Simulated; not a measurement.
# GdZn5, PBE: a self-consistent calculation at fixed positions

Program: an electronic-structure code (development build), plane waves with its own PAW datasets. The cell is strained, with displaced atoms. It was generated, and needn't be a real material.

## Input

Lengths are in Å, energies in eV and positions fractional. Keys for the starting density, mixing and convergence are left out.

```yaml
crystal:
  lattice:
    - [2.703403, 4.652666, -0.011791]
    - [-2.845808, 4.734884, -0.129361]
    - [0.09206, -0.063812, 4.257117]
  atoms:
    - { symbol: Gd, position: [0.9586, 0.019781, 0.030608] }
    - { symbol: Zn, position: [0.541493, 0.469836, 0.487801] }
    - { symbol: Zn, position: [0.509167, 0.965464, 0.503905] }
    - { symbol: Zn, position: [0.035715, 0.472026, 0.526457] }
    - { symbol: Zn, position: [0.30648, 0.302195, 0.971993] }
    - { symbol: Zn, position: [0.659354, 0.655334, 0.013304] }
kpoints:
  mp_grid: { grid: [4, 4, 4], shift: [0.5, 0.5, 0.0] }
magnetization:
  spin_polarized: true
scf:
  occupations: { method: cold, width: 0.0255 }
hamiltonian:
  pseudopotentials: { kind: paw }
  xc: pbe
basis:
  ecutwfc: 420
```

## Result

- Free energy: -25928.5314 eV per cell, -4321.4219 eV per atom (its zero depends on the PAW datasets)
- Energy extrapolated to zero smearing: -25928.5313 eV per cell
- Valence electrons: 78
- k-points at the start of the run: 32
- Spin: collinear
- Total spin moment of the cell: about 7.2 μB

Electrons near each atom are the smooth valence density's integral over a sphere (radii in Å: Gd 1.40, Zn 1.40). The spheres may overlap, only waves up to 11 Å⁻¹ are summed, and the values aren't ionic charges. The spin moments are the program's own, from other spheres that don't overlap.

| Atom | Electrons | Spin moment, μB |
|---|---|---|
| Gd 1 | 15.65 | 6.97 |
| Zn 2 | 11.33 | 0.00 |
| Zn 3 | 11.32 | 0.00 |
| Zn 4 | 11.35 | 0.00 |
| Zn 5 | 11.37 | 0.00 |
| Zn 6 | 11.37 | 0.00 |

Long-wave Fourier components of the smooth valence density, as its integral over the cell times exp(-iG·r), in electrons:

| h k l | d, Å | Re | Im |
|---|---|---|---|
| 0 1 0 | 4.835 | -5.30 | -4.51 |
| 1 0 0 | 4.713 | -5.72 | 3.57 |
| 1 1 0 | 4.691 | -8.27 | -2.91 |
| 0 0 1 | 4.253 | 2.98 | -0.49 |
| 0 1 -1 | 3.278 | 9.82 | 1.73 |
| 1 1 -1 | 3.197 | 10.5 | 5.76 |
| 1 0 1 | 3.191 | 14.5 | 0.90 |
| 1 0 -1 | 3.125 | 8.13 | 1.45 |
| 0 1 1 | 3.114 | 13.1 | -3.64 |
| 1 1 1 | 3.106 | 7.36 | -4.77 |
| 1 -1 0 | 2.772 | 17.1 | 5.05 |
| 1 2 0 | 2.758 | 16.7 | 3.00 |
| 2 1 0 | 2.691 | 16.0 | 14.5 |
| 0 2 0 | 2.417 | 19.9 | 3.96 |

This state isn't known to be the ground state.
